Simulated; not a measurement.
# Ag3Ca3P3, r2SCAN: a self-consistent calculation at fixed positions

Program: an electronic-structure code (development build), plane waves with its own PAW datasets. The cell is a known structure type with other elements put in, then strained and with its atoms displaced. It was generated, and needn't be a real material.

## Input

Lengths are in Å, energies in eV and positions fractional. Keys for the starting density, mixing and convergence are left out.

```yaml
crystal:
  lattice:
    - [7.244671, -0.001096, 0.027565]
    - [-3.623285, 6.274022, -0.036536]
    - [0.016339, -0.015573, 4.295451]
  atoms:
    - { symbol: Ag, position: [0.257077, 0.008791, 0.986568] }
    - { symbol: Ag, position: [0.755608, 0.748067, 0.98519] }
    - { symbol: Ag, position: [0.00889, 0.240936, 0.996773] }
    - { symbol: Ca, position: [0.593062, 0.996973, 0.503208] }
    - { symbol: Ca, position: [0.411188, 0.411793, 0.51075] }
    - { symbol: Ca, position: [0.99318, 0.56731, 0.497681] }
    - { symbol: P, position: [0.359531, 0.699605, 0.972116] }
    - { symbol: P, position: [0.663363, 0.330136, 0.003909] }
    - { symbol: P, position: [0.012155, 0.005591, 0.478759] }
kpoints:
  mp_grid: { grid: [3, 3, 4], shift: [0.0, 0.5, 0.0] }
magnetization:
  spin_polarized: false
scf:
  occupations: { method: fermi_dirac, width: 0.0468 }
  lower_state_search: "off"
hamiltonian:
  pseudopotentials: { kind: paw }
  xc: r2scan
basis:
  ecutwfc: 500
```

## Result

- Free energy: -30561.6868 eV per cell, -3395.7430 eV per atom (its zero depends on the PAW datasets)
- Energy extrapolated to zero smearing: -30561.6868 eV per cell
- Valence electrons: 102
- k-points at the start of the run: 19
- Spin: not polarised

Electrons near each atom are the smooth valence density's integral over a sphere (radii in Å: Ag 1.40, Ca 1.40, P 1.39). The spheres may overlap, only waves up to 11 Å⁻¹ are summed, and the values aren't ionic charges.

| Atom | Electrons |
|---|---|
| Ag 1 | 18.06 |
| Ag 2 | 18.03 |
| Ag 3 | 18.03 |
| Ca 4 | 8.44 |
| Ca 5 | 8.41 |
| Ca 6 | 8.38 |
| P 7 | 4.45 |
| P 8 | 4.44 |
| P 9 | 4.43 |

Long-wave Fourier components of the smooth valence density, as the integral over the cell of the density times exp(-iG·r), in electrons:

| h k l | d, Å | Re | Im |
|---|---|---|---|
| 1 -1 0 | 6.274 | 13.0 | -0.14 |
| 0 1 0 | 6.273 | 12.3 | -1.57 |
| 1 0 0 | 6.273 | 10.5 | -0.38 |
| 0 0 1 | 4.295 | 27.8 | 3.64 |
| 1 -2 0 | 3.622 | -12.9 | -13.3 |
| 2 -1 0 | 3.622 | -11.6 | 15.6 |
| 1 1 0 | 3.622 | -16.6 | -17.6 |
| 1 -1 1 | 3.561 | 15.6 | -0.24 |
| 0 1 -1 | 3.556 | 16.1 | -0.55 |
| 1 0 1 | 3.549 | 13.4 | -1.66 |
| 1 0 -1 | 3.539 | 12.5 | 0.08 |
| 0 1 1 | 3.532 | 13.7 | 0.62 |
| 1 -1 -1 | 3.528 | 14.8 | -2.68 |
| 2 -2 0 | 3.137 | -1.44 | 0.41 |

This state isn't known to be the ground state.
